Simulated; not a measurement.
# Pb2Br2F2, r2SCAN with spin-orbit coupling: a self-consistent calculation at fixed positions

Program: an electronic-structure code (development build), plane waves with its own PAW datasets. The cell is strained, with displaced atoms. It was generated, and needn't be a real material.

## Input

Lengths are in Å, energies in eV and positions fractional. Keys for the starting density, mixing and convergence are left out.

```yaml
crystal:
  lattice:
    - [4.241968, -0.006868, 0.01331]
    - [-0.006868, 4.24551, 0.005982]
    - [0.024168, 0.010862, 7.715863]
  atoms:
    - { symbol: Pb, position: [0.967202, 0.550837, 0.200691] }
    - { symbol: Pb, position: [0.524531, 0.96618, 0.795009] }
    - { symbol: Br, position: [0.981483, 0.472938, 0.635285] }
    - { symbol: Br, position: [0.514374, 0.994052, 0.356533] }
    - { symbol: F, position: [0.522076, 0.518475, 0.977105] }
    - { symbol: F, position: [0.990664, 0.028011, 0.001036] }
kpoints:
  mp_grid: { grid: [4, 4, 3], shift: [0.0, 0.0, 0.0] }
magnetization:
  noncollinear: true
  spin_orbit: true
scf:
  occupations: { method: fermi_dirac }
hamiltonian:
  pseudopotentials: { kind: paw_fr }
  xc: r2scan
total_charge: 1
basis:
  ecutwfc: 500
```

## Result

- Free energy: -30982.4388 eV per cell, -5163.7398 eV per atom (its zero depends on the PAW datasets)
- Energy extrapolated to zero smearing: -30982.3620 eV per cell
- Valence electrons: 55
- k-points at the start of the run: 26
- Spin: spinor wavefunctions, with every site's spin moment under 0.01 μB

Electrons near each atom are the smooth valence density's integral over a sphere (radii in Å: Pb 1.40, Br 1.40, F 0.96). The spheres may overlap, only waves up to 11 Å⁻¹ are summed, and the values aren't ionic charges.

| Atom | Electrons |
|---|---|
| Pb 1 | 11.62 |
| Pb 2 | 11.63 |
| Br 3 | 5.89 |
| Br 4 | 5.92 |
| F 5 | 6.65 |
| F 6 | 6.64 |

Long-wave Fourier components of the smooth valence density, as its integral over the cell times exp(-iG·r), in electrons:

| h k l | d, Å | Re | Im |
|---|---|---|---|
| 0 0 1 | 7.716 | 12.9 | 0.83 |
| 0 1 0 | 4.245 | 0.28 | 4.10 |
| 1 0 0 | 4.242 | -0.05 | 5.62 |
| 0 0 2 | 3.858 | -4.64 | 1.17 |
| 1 0 1 | 3.727 | 0.42 | -10.1 |
| 0 1 1 | 3.724 | 1.35 | 10.9 |
| 0 1 -1 | 3.715 | -1.40 | -8.22 |
| 1 0 -1 | 3.707 | -0.05 | 13.2 |
| 1 -1 0 | 3.006 | -8.13 | 0.62 |
| 1 1 0 | 2.996 | -9.48 | -2.28 |
| 1 0 2 | 2.863 | 0.92 | -15.5 |
| 0 1 2 | 2.859 | -0.72 | 7.58 |
| 0 1 -2 | 2.851 | -0.23 | -14.2 |
| 1 0 -2 | 2.845 | 0.68 | 13.0 |

This state isn't known to be the ground state.
